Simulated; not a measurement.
# Ir4Ge8Tb4, r2SCAN: a self-consistent calculation at fixed positions

Program: an electronic-structure code (development build), plane waves with its own PAW datasets. The cell is a slab in vacuum. It was generated, and needn't be a real material.

## Input

Lengths are in Å, energies in eV and positions fractional. Keys for the starting density, mixing and convergence are left out.

```yaml
crystal:
  lattice:
    - [4.27874, 0.0, 0.0]
    - [2.206316, 9.117412, 0.0]
    - [0.0, 0.0, 15.749427]
  atoms:
    - { symbol: Ir, position: [0.381746, 0.198869, 0.087528] }
    - { symbol: Ir, position: [0.856106, 0.268086, 0.464] }
    - { symbol: Ir, position: [0.719978, 0.527559, 0.227141] }
    - { symbol: Ir, position: [0.508956, 0.951267, 0.328954] }
    - { symbol: Ge, position: [0.370438, 0.365376, 0.240661] }
    - { symbol: Ge, position: [0.026671, 0.946172, 0.425175] }
    - { symbol: Ge, position: [0.693222, 0.359537, 0.068404] }
    - { symbol: Ge, position: [0.379088, 0.247941, 0.363658] }
    - { symbol: Ge, position: [0.452944, 0.945289, 0.188978] }
    - { symbol: Ge, position: [0.631344, 0.724147, 0.123658] }
    - { symbol: Tb, position: [0.955646, 0.940017, 0.026291] }
    - { symbol: Tb, position: [0.156535, 0.725149, 0.283196] }
    - { symbol: Ge, position: [0.686988, 0.70936, 0.443503] }
    - { symbol: Ge, position: [0.784046, 0.499671, 0.385956] }
    - { symbol: Tb, position: [0.915016, 0.141014, 0.267235] }
    - { symbol: Tb, position: [0.135094, 0.529922, 0.041886] }
kpoints:
  mp_grid: { grid: [4, 2, 1], shift: [0.0, 0.5, 0.0] }
magnetization:
  spin_polarized: false
scf:
  occupations: { method: methfessel_paxton, width: 0.0273 }
hamiltonian:
  pseudopotentials: { kind: paw }
  xc: r2scan
basis:
  ecutwfc: 500
```

## Result

- Free energy: -122021.4921 eV per cell, -7626.3433 eV per atom (its zero depends on the PAW datasets)
- Energy extrapolated to zero smearing: -122021.4916 eV per cell
- Valence electrons: 256
- k-points at the start of the run: 4
- Spin: not polarised

Electrons near each atom are the smooth valence density's integral over a sphere (radii in Å: Ir 1.40, Ge 1.40, Tb 1.40). The spheres may overlap, only waves up to 11 Å⁻¹ are summed, and the values aren't ionic charges.

| Atom | Electrons |
|---|---|
| Ir 1 | 15.89 |
| Ir 2 | 15.76 |
| Ir 3 | 16.14 |
| Ir 4 | 16.24 |
| Ge 5 | 13.30 |
| Ge 6 | 12.81 |
| Ge 7 | 13.26 |
| Ge 8 | 13.19 |
| Ge 9 | 13.50 |
| Ge 10 | 13.27 |
| Tb 11 | 16.67 |
| Tb 12 | 16.81 |
| Ge 13 | 13.03 |
| Ge 14 | 13.29 |
| Tb 15 | 16.95 |
| Tb 16 | 16.88 |

Long-wave Fourier components of the smooth valence density, as the integral over the cell of the density times exp(-iG·r), in electrons:

| h k l | d, Å | Re | Im |
|---|---|---|---|
| 0 0 1 | 15.749 | 6.39 | -161 |
| 0 1 0 | 9.117 | -0.62 | -8.62 |
| 0 1 1 | 7.891 | -11.2 | 1.32 |
| 0 1 -1 | 7.891 | -4.25 | 1.99 |
| 0 0 2 | 7.875 | 0.15 | 8.96 |
| 0 1 2 | 5.960 | -4.27 | 6.36 |
| 0 1 -2 | 5.960 | -2.02 | -16.5 |
| 0 0 3 | 5.250 | 25.8 | -43.3 |
| 0 2 0 | 4.559 | 0.33 | 11.6 |
| 0 1 3 | 4.550 | 0.79 | 0.93 |
| 0 1 -3 | 4.550 | 12.4 | -5.99 |
| 0 2 1 | 4.379 | 22.0 | 3.36 |
| 0 2 -1 | 4.379 | 18.3 | 3.31 |
| 1 1 0 | 4.172 | -1.19 | -9.37 |

This state isn't known to be the ground state. Spin polarisation was switched off, and a magnetic state may lie much lower.
